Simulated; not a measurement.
# KCa3O, r2SCAN: a self-consistent calculation at fixed positions

Program: an electronic-structure code (development build), plane waves with its own PAW datasets. The cell is a known structure type with other elements put in, at an estimated volume. It was generated, and needn't be a real material.

## Input

Lengths are in Å, energies in eV and positions fractional. Keys for the starting density, mixing and convergence are left out.

```yaml
crystal:
  lattice:
    - [4.900367, 0.0, 0.0]
    - [0.0, 4.900367, 0.0]
    - [0.0, 0.0, 4.900367]
  atoms:
    - { symbol: K, position: [0.5, 0.5, 0.5] }
    - { symbol: Ca, position: [0.5, 0.0, 0.0] }
    - { symbol: Ca, position: [0.0, 0.5, 0.0] }
    - { symbol: Ca, position: [0.0, 0.0, 0.5] }
    - { symbol: O, position: [0.0, 0.0, 0.0] }
kpoints:
  mp_grid: { grid: [4, 4, 4], shift: [0.0, 0.0, 0.0] }
magnetization:
  spin_polarized: false
scf:
  occupations: { method: fermi_dirac }
  lower_state_search: "off"
hamiltonian:
  pseudopotentials: { kind: paw }
  xc: r2scan
basis:
  ecutwfc: 500
```

## Result

- Free energy: -7576.7438 eV per cell, -1515.3488 eV per atom (its zero depends on the PAW datasets)
- Energy extrapolated to zero smearing: -7576.7038 eV per cell
- Valence electrons: 45
- k-points at the start of the run: 10
- Spin: not polarised

Electrons near each atom are the smooth valence density's integral over a sphere (radii in Å: K 1.40, Ca 1.40, O 0.95). The spheres may overlap, only waves up to 11 Å⁻¹ are summed, and the values aren't ionic charges.

| Atom | Electrons |
|---|---|
| K 1 | 8.00 |
| Ca 2 | 8.53 |
| Ca 3 | 8.53 |
| Ca 4 | 8.53 |
| O 5 | 5.66 |

Long-wave Fourier components of the smooth valence density, as its integral over the cell times exp(-iG·r), in electrons:

| h k l | d, Å | Re | Im |
|---|---|---|---|
| 0 0 1 | 4.900 | 6.10 | 0.00 |
| 0 1 0 | 4.900 | 6.10 | 0.00 |
| 1 0 0 | 4.900 | 6.10 | 0.00 |
| 0 1 1 | 3.465 | 4.23 | 0.00 |
| 0 1 -1 | 3.465 | 4.23 | 0.00 |
| 1 0 1 | 3.465 | 4.23 | 0.00 |
| 1 0 -1 | 3.465 | 4.23 | 0.00 |
| 1 1 0 | 3.465 | 4.23 | 0.00 |
| 1 -1 0 | 3.465 | 4.23 | 0.00 |
| 1 1 1 | 2.829 | -16.1 | 0.00 |
| 1 1 -1 | 2.829 | -16.1 | 0.00 |
| 1 -1 1 | 2.829 | -16.1 | 0.00 |
| 1 -1 -1 | 2.829 | -16.1 | 0.00 |
| 0 0 2 | 2.450 | 22.3 | 0.00 |

This state isn't known to be the ground state.
